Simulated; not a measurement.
# NaNbSe3, PBE: a self-consistent calculation at fixed positions

Program: an electronic-structure code (development build), plane waves with its own PAW datasets. The cell is a known structure type with other elements put in, then strained and with its atoms displaced. It was generated, and needn't be a real material.

## Input

Lengths are in Å, energies in eV and positions fractional. Keys for the starting density, mixing and convergence are left out.

```yaml
crystal:
  lattice:
    - [4.74278, -0.019324, 0.085633]
    - [-0.019324, 4.828608, 0.01029]
    - [0.085633, 0.01029, 4.846091]
  atoms:
    - { symbol: Na, position: [0.951482, 0.004918, 0.990024] }
    - { symbol: Nb, position: [0.498866, 0.494205, 0.50864] }
    - { symbol: Se, position: [0.474388, 0.485722, 0.954532] }
    - { symbol: Se, position: [0.990439, 0.503424, 0.526284] }
    - { symbol: Se, position: [0.518078, 0.014169, 0.557332] }
kpoints:
  mp_grid: { grid: [4, 4, 4], shift: [0.0, 0.5, 0.0] }
magnetization:
  spin_polarized: false
scf:
  occupations: { method: fermi_dirac }
  lower_state_search: "off"
hamiltonian:
  pseudopotentials: { kind: paw }
  xc: pbe
basis:
  ecutwfc: 420
```

## Result

- Free energy: -22446.8448 eV per cell, -4489.3690 eV per atom (its zero depends on the PAW datasets)
- Energy extrapolated to zero smearing: -22446.8092 eV per cell
- Valence electrons: 70
- k-points at the start of the run: 32
- Spin: not polarised

Electrons near each atom are the smooth valence density's integral over a sphere (radii in Å: Na 1.40, Nb 1.40, Se 1.40). The spheres may overlap, only waves up to 11 Å⁻¹ are summed, and the values aren't ionic charges.

| Atom | Electrons |
|---|---|
| Na 1 | 8.13 |
| Nb 2 | 12.01 |
| Se 3 | 15.44 |
| Se 4 | 15.34 |
| Se 5 | 15.30 |

Long-wave Fourier components of the smooth valence density, as its integral over the cell times exp(-iG·r), in electrons:

| h k l | d, Å | Re | Im |
|---|---|---|---|
| 0 0 1 | 4.844 | -15.3 | 11.9 |
| 0 1 0 | 4.829 | -15.7 | -2.73 |
| 1 0 0 | 4.740 | -15.7 | 2.42 |
| 1 0 1 | 3.450 | 2.29 | -7.16 |
| 0 1 1 | 3.427 | 4.62 | -1.32 |
| 0 1 -1 | 3.412 | 3.29 | 0.93 |
| 1 -1 0 | 3.397 | 2.42 | 2.22 |
| 1 1 0 | 3.369 | 2.39 | 7.02 |
| 1 0 -1 | 3.329 | 2.56 | 3.85 |
| 1 -1 1 | 2.811 | 29.5 | 2.05 |
| 1 1 1 | 2.804 | 27.9 | 0.74 |
| 1 -1 -1 | 2.752 | 29.8 | 5.23 |
| 1 1 -1 | 2.729 | 30.5 | 3.94 |
| 0 0 2 | 2.422 | 34.6 | -4.02 |

This state isn't known to be the ground state.
